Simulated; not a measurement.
# W4B4, PBEsol with spin-orbit coupling: a self-consistent calculation at fixed positions

Program: an electronic-structure code (development build), plane waves with its own PAW datasets. The cell is strained, with displaced atoms. It was generated, and needn't be a real material.

## Input

Lengths are in Å, energies in eV and positions fractional. Keys for the starting density, mixing and convergence are left out.

```yaml
crystal:
  lattice:
    - [-0.072298, 3.143093, 0.006499]
    - [3.054677, -0.072298, -0.031576]
    - [1.576997, 1.517736, -8.525392]
  atoms:
    - { symbol: W, position: [0.18377, 0.220188, 0.617729], spin: 1, spin_axis: [0.17917, 0.17243, -0.96859] }
    - { symbol: W, position: [0.958884, 0.454595, 0.102611], spin: 1, spin_axis: [0.17917, 0.17243, -0.96859] }
    - { symbol: W, position: [0.557918, 0.035436, 0.895245], spin: 1, spin_axis: [0.17917, 0.17243, -0.96859] }
    - { symbol: W, position: [0.813937, 0.805686, 0.396538], spin: 1, spin_axis: [0.17917, 0.17243, -0.96859] }
    - { symbol: B, position: [0.353109, 0.346457, 0.291665] }
    - { symbol: B, position: [0.090622, 0.585838, 0.803981] }
    - { symbol: B, position: [0.390913, 0.89424, 0.205706] }
    - { symbol: B, position: [0.647057, 0.626367, 0.705216] }
kpoints:
  mp_grid: { grid: [6, 6, 2], shift: [0.0, 0.0, 0.0] }
magnetization:
  noncollinear: true
  spin_orbit: true
scf:
  occupations: { method: fermi_dirac }
hamiltonian:
  pseudopotentials: { kind: paw_fr }
  xc: pbesol
basis:
  ecutwfc: 420
```

## Result

- Free energy: -41735.8930 eV per cell, -5216.9866 eV per atom (its zero depends on the PAW datasets)
- Energy extrapolated to zero smearing: -41735.8550 eV per cell
- Valence electrons: 68
- k-points at the start of the run: 72
- Spin: spinor wavefunctions, with every site's spin moment under 0.01 μB

Electrons near each atom are the smooth valence density's integral over a sphere (radii in Å: W 1.40, B 1.15). The spheres may overlap, only waves up to 11 Å⁻¹ are summed, and the values aren't ionic charges.

| Atom | Electrons |
|---|---|
| W 1 | 13.00 |
| W 2 | 12.93 |
| W 3 | 13.03 |
| W 4 | 12.83 |
| B 5 | 3.61 |
| B 6 | 3.62 |
| B 7 | 3.62 |
| B 8 | 3.61 |

Long-wave Fourier components of the smooth valence density, as its integral over the cell times exp(-iG·r), in electrons:

| h k l | d, Å | Re | Im |
|---|---|---|---|
| 0 0 1 | 8.511 | 0.90 | 0.96 |
| 0 0 2 | 4.256 | 2.03 | -0.12 |
| 1 0 0 | 3.090 | 4.67 | 2.97 |
| 1 0 1 | 3.087 | 2.20 | -3.51 |
| 0 1 1 | 3.014 | 4.36 | 3.08 |
| 0 1 0 | 2.993 | 2.11 | -2.61 |
| 0 0 3 | 2.837 | 1.40 | -0.76 |
| 1 0 -1 | 2.752 | -8.67 | 7.91 |
| 1 0 2 | 2.744 | -9.11 | -7.79 |
| 0 1 2 | 2.711 | -9.78 | 11.3 |
| 0 1 -1 | 2.665 | -8.24 | -7.17 |
| 1 0 -2 | 2.312 | 10.8 | 11.2 |
| 1 0 3 | 2.304 | 9.87 | -11.5 |
| 0 1 3 | 2.296 | 9.11 | 7.97 |

This state isn't known to be the ground state.
